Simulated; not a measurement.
# Rh4Se2, BLYP: a self-consistent calculation at fixed positions

Program: an electronic-structure code (development build), plane waves with its own PAW datasets. The cell is a known structure type with other elements put in, at an estimated volume. It was generated, and needn't be a real material.

## Input

Lengths are in Å, energies in eV and positions fractional. Keys for the starting density, mixing and convergence are left out.

```yaml
crystal:
  lattice:
    - [0.0, 3.83084063, 3.83084063]
    - [3.83084063, 0.0, 3.83084063]
    - [3.83084063, 3.83084063, 0.0]
  atoms:
    - { symbol: Rh, position: [0.625, 0.625, 0.625] }
    - { symbol: Rh, position: [0.125, 0.625, 0.625] }
    - { symbol: Rh, position: [0.625, 0.625, 0.125] }
    - { symbol: Rh, position: [0.625, 0.125, 0.625] }
    - { symbol: Se, position: [0.0, 0.0, 0.0] }
    - { symbol: Se, position: [0.25, 0.25, 0.25] }
kpoints:
  mp_grid: { grid: [4, 4, 4], shift: [0.0, 0.0, 0.0] }
magnetization:
  spin_polarized: false
scf:
  occupations: { method: fermi_dirac }
  lower_state_search: "off"
hamiltonian:
  pseudopotentials: { kind: paw }
  xc: blyp
basis:
  ecutwfc: 420
```

## Result

- Free energy: -36625.1063 eV per cell, -6104.1844 eV per atom (its zero depends on the PAW datasets)
- Energy extrapolated to zero smearing: -36624.9032 eV per cell
- Valence electrons: 100
- k-points at the start of the run: 8
- Spin: not polarised

Electrons near each atom are the smooth valence density's integral over a sphere (radii in Å: Rh 1.40, Se 1.40). The spheres may overlap, only waves up to 11 Å⁻¹ are summed, and the values aren't ionic charges.

| Atom | Electrons |
|---|---|
| Rh 1 | 16.07 |
| Rh 2 | 16.07 |
| Rh 3 | 16.07 |
| Rh 4 | 16.07 |
| Se 5 | 14.67 |
| Se 6 | 14.67 |

Long-wave Fourier components of the smooth valence density, as its integral over the cell times exp(-iG·r), in electrons:

| h k l | d, Å | Re | Im |
|---|---|---|---|
| 0 0 1 | 4.423 | -6.07 | 6.07 |
| 0 1 0 | 4.423 | -6.07 | 6.07 |
| 1 0 0 | 4.423 | -6.07 | 6.07 |
| 1 1 1 | 4.423 | -6.07 | -6.07 |
| 1 2 1 | 2.709 | 20.2 | 0.00 |
| 2 1 1 | 2.709 | 20.2 | 0.00 |
| 0 1 -1 | 2.709 | 20.2 | 0.00 |
| 1 0 -1 | 2.709 | 20.2 | 0.00 |
| 1 1 2 | 2.709 | 20.2 | 0.00 |
| 1 -1 0 | 2.709 | 20.2 | 0.00 |
| 0 1 2 | 2.310 | 20.4 | 20.4 |
| 0 2 1 | 2.310 | 20.4 | 20.4 |
| 1 0 2 | 2.310 | 20.4 | 20.4 |
| 1 1 -1 | 2.310 | 20.4 | -20.4 |

This state isn't known to be the ground state.
